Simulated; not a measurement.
# GeRbW3, a composed functional: a self-consistent calculation at fixed positions

Program: an electronic-structure code (development build), plane waves with its own PAW datasets. The cell is a known structure type with other elements put in, then strained and with its atoms displaced. It was generated, and needn't be a real material.

## Input

Lengths are in Å, energies in eV and positions fractional. Keys for the starting density, mixing and convergence are left out.

```yaml
crystal:
  lattice:
    - [4.917694, -0.023965, 0.017896]
    - [-0.023965, 4.941602, -0.029178]
    - [0.017896, -0.029178, 4.957171]
  atoms:
    - { symbol: Ge, position: [0.018864, 0.994226, 0.01589] }
    - { symbol: Rb, position: [0.494157, 0.506522, 0.50371] }
    - { symbol: W, position: [0.49524, 0.00559, 0.005821] }
    - { symbol: W, position: [0.997494, 0.494037, 0.984162] }
    - { symbol: W, position: [0.008634, 0.003742, 0.50504] }
kpoints:
  mp_grid: { grid: [4, 4, 4], shift: [0.5, 0.5, 0.0] }
magnetization:
  spin_polarized: false
scf:
  occupations: { method: fermi_dirac }
  lower_state_search: "off"
hamiltonian:
  pseudopotentials: { kind: paw }
  xc: { exchange: b88, correlation: none }
basis:
  ecutwfc: 420
```

## Result

- Free energy: -38380.5209 eV per cell, -7676.1042 eV per atom (its zero depends on the PAW datasets)
- Energy extrapolated to zero smearing: -38380.3886 eV per cell
- Valence electrons: 65
- k-points at the start of the run: 32
- Spin: not polarised

Electrons near each atom are the smooth valence density's integral over a sphere (radii in Å: Ge 1.40, Rb 1.40, W 1.40). The spheres may overlap, only waves up to 11 Å⁻¹ are summed, and the values aren't ionic charges.

| Atom | Electrons |
|---|---|
| Ge 1 | 13.95 |
| Rb 2 | 7.61 |
| W 3 | 12.14 |
| W 4 | 12.12 |
| W 5 | 12.11 |

Long-wave Fourier components of the smooth valence density, as its integral over the cell times exp(-iG·r), in electrons:

| h k l | d, Å | Re | Im |
|---|---|---|---|
| 0 0 1 | 4.957 | 16.1 | -0.01 |
| 0 1 0 | 4.941 | 16.2 | -0.35 |
| 1 0 0 | 4.917 | 16.1 | -2.40 |
| 0 1 -1 | 3.520 | 6.96 | 1.82 |
| 1 0 1 | 3.504 | 6.75 | -0.46 |
| 1 -1 0 | 3.502 | 6.88 | -1.90 |
| 0 1 1 | 3.479 | 7.07 | -2.30 |
| 1 0 -1 | 3.479 | 7.00 | -1.02 |
| 1 1 0 | 3.469 | 6.95 | -1.98 |
| 1 -1 1 | 2.879 | -15.4 | -2.94 |
| 1 1 -1 | 2.846 | -14.8 | 0.52 |
| 1 -1 -1 | 2.842 | -14.7 | -0.78 |
| 1 1 1 | 2.838 | -14.8 | -1.62 |
| 0 0 2 | 2.478 | 28.3 | -1.51 |

This state isn't known to be the ground state.
